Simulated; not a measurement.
# F3AgZn, a composed functional: a self-consistent calculation at fixed positions

Program: an electronic-structure code (development build), plane waves with its own PAW datasets. The cell is a crystal's, with a point defect. It was generated, and needn't be a real material.

## Input

Lengths are in Å, energies in eV and positions fractional. Keys for the starting density, mixing and convergence are left out.

```yaml
crystal:
  lattice:
    - [3.947704, -0.014143, -0.064753]
    - [-0.014143, 3.865626, -0.028368]
    - [-0.064753, -0.028368, 3.896514]
  atoms:
    - { symbol: F, position: [0.522378, 0.488324, 0.511005] }
    - { symbol: Ag, position: [0.987066, 0.986104, 0.008245] }
    - { symbol: F, position: [0.494784, 0.506507, 0.991283] }
    - { symbol: Zn, position: [0.007408, 0.491107, 0.496929] }
    - { symbol: F, position: [0.49221, 0.988968, 0.498627] }
kpoints:
  mp_grid: { grid: [5, 5, 5], shift: [0.0, 0.5, 0.0] }
magnetization:
  spin_polarized: false
scf:
  occupations: { method: fermi_dirac, width: 0.0134 }
  lower_state_search: "off"
hamiltonian:
  pseudopotentials: { kind: paw }
  xc:
    exchange: { pbe: { weight: 1.0, kappa: 0.473, mu: 0.2377 } }
    correlation: { pbe: { weight: 1.0, beta: 0.0834 } }
basis:
  ecutwfc: 420
```

## Result

- Free energy: -13315.4155 eV per cell, -2663.0831 eV per atom (its zero depends on the PAW datasets)
- Energy extrapolated to zero smearing: -13315.4127 eV per cell
- Valence electrons: 52
- k-points at the start of the run: 63
- Spin: not polarised

Electrons near each atom are the smooth valence density's integral over a sphere (radii in Å: F 0.96, Ag 1.40, Zn 1.40). The spheres may overlap, only waves up to 11 Å⁻¹ are summed, and the values aren't ionic charges.

| Atom | Electrons |
|---|---|
| F 1 | 6.67 |
| Ag 2 | 17.82 |
| F 3 | 6.58 |
| Zn 4 | 11.28 |
| F 5 | 6.57 |

Long-wave Fourier components of the smooth valence density, as its integral over the cell times exp(-iG·r), in electrons:

| h k l | d, Å | Re | Im |
|---|---|---|---|
| 1 0 0 | 3.946 | 5.96 | 1.10 |
| 0 0 1 | 3.895 | -0.70 | -0.28 |
| 0 1 0 | 3.865 | -0.76 | 0.98 |
| 1 0 -1 | 2.819 | 9.02 | 2.07 |
| 1 -1 0 | 2.772 | 8.92 | 0.12 |
| 0 1 -1 | 2.764 | 14.4 | 2.83 |
| 1 1 0 | 2.751 | 8.81 | 0.90 |
| 1 0 1 | 2.727 | 8.76 | -0.66 |
| 0 1 1 | 2.723 | 14.4 | 0.58 |
| 1 1 -1 | 2.283 | 21.2 | 2.32 |
| 1 -1 -1 | 2.272 | 21.4 | 0.21 |
| 1 -1 1 | 2.245 | 21.3 | 0.59 |
| 1 1 1 | 2.212 | 20.8 | 2.66 |
| 2 0 0 | 1.973 | 26.0 | 0.31 |

This state isn't known to be the ground state.
